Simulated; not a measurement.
# Fe2C2O6, PBEsol: a self-consistent calculation at fixed positions

Program: an electronic-structure code (development build), plane waves with its own PAW datasets. The cell matches entry 9015534 of the Crystallography Open Database, at 0.977 times its volume per atom.

## Input

Lengths are in Å, energies in eV and positions fractional. Keys for the starting density, mixing and convergence are left out.

```yaml
crystal:
  lattice:
    - [2.32861134, 1.34442331, 5.1030322]
    - [-2.32861134, 1.34442331, 5.1030322]
    - [0.0, -2.68884663, 5.1030322]
  atoms:
    - { symbol: Fe, position: [0.0, 0.0, 0.0] }
    - { symbol: Fe, position: [0.5, 0.5, 0.5] }
    - { symbol: C, position: [0.25, 0.25, 0.25] }
    - { symbol: C, position: [0.75, 0.75, 0.75] }
    - { symbol: O, position: [0.5245, 0.9755, 0.25] }
    - { symbol: O, position: [0.25, 0.5245, 0.9755] }
    - { symbol: O, position: [0.9755, 0.25, 0.5245] }
    - { symbol: O, position: [0.4755, 0.0245, 0.75] }
    - { symbol: O, position: [0.75, 0.4755, 0.0245] }
    - { symbol: O, position: [0.0245, 0.75, 0.4755] }
kpoints:
  mp_grid: { grid: [5, 5, 5], shift: [0.0, 0.0, 0.0] }
magnetization:
  spin_polarized: false
scf:
  occupations: { method: fermi_dirac, width: 0.0997 }
  lower_state_search: "off"
hamiltonian:
  pseudopotentials: { kind: paw }
  xc: pbesol
basis:
  ecutwfc: 420
```

## Result

- Free energy: -12750.5806 eV per cell, -1275.0581 eV per atom (its zero depends on the PAW datasets)
- Energy extrapolated to zero smearing: -12750.5132 eV per cell
- Valence electrons: 76
- k-points at the start of the run: 19
- Spin: not polarised

Electrons near each atom are the smooth valence density's integral over a sphere (radii in Å: Fe 1.40, C 1.06, O 0.95). The spheres may overlap, only waves up to 11 Å⁻¹ are summed, and the values aren't ionic charges.

| Atom | Electrons |
|---|---|
| Fe 1 | 15.52 |
| Fe 2 | 15.52 |
| C 3 | 6.04 |
| C 4 | 6.04 |
| O 5 | 5.93 |
| O 6 | 5.93 |
| O 7 | 5.93 |
| O 8 | 5.93 |
| O 9 | 5.93 |
| O 10 | 5.93 |

Long-wave Fourier components of the smooth valence density, as its integral over the cell times exp(-iG·r), in electrons:

| h k l | d, Å | Re | Im |
|---|---|---|---|
| 1 1 0 | 3.568 | 13.3 | 0.00 |
| 0 1 1 | 3.568 | 13.3 | 0.00 |
| 1 0 1 | 3.568 | 13.3 | 0.00 |
| 1 2 1 | 2.776 | 31.2 | 0.00 |
| 2 1 1 | 2.776 | 31.2 | 0.00 |
| 1 1 2 | 2.776 | 31.2 | 0.00 |
| 2 2 2 | 2.551 | -6.19 | 0.00 |
| 1 -1 0 | 2.329 | 13.0 | 0.00 |
| 0 1 -1 | 2.329 | 13.0 | 0.00 |
| 1 0 -1 | 2.329 | 13.0 | 0.00 |
| 0 2 1 | 2.119 | 14.7 | 0.00 |
| 1 2 0 | 2.119 | -14.7 | 0.00 |
| 2 0 1 | 2.119 | -14.7 | 0.00 |
| 2 1 0 | 2.119 | 14.7 | 0.00 |

This state isn't known to be the ground state.
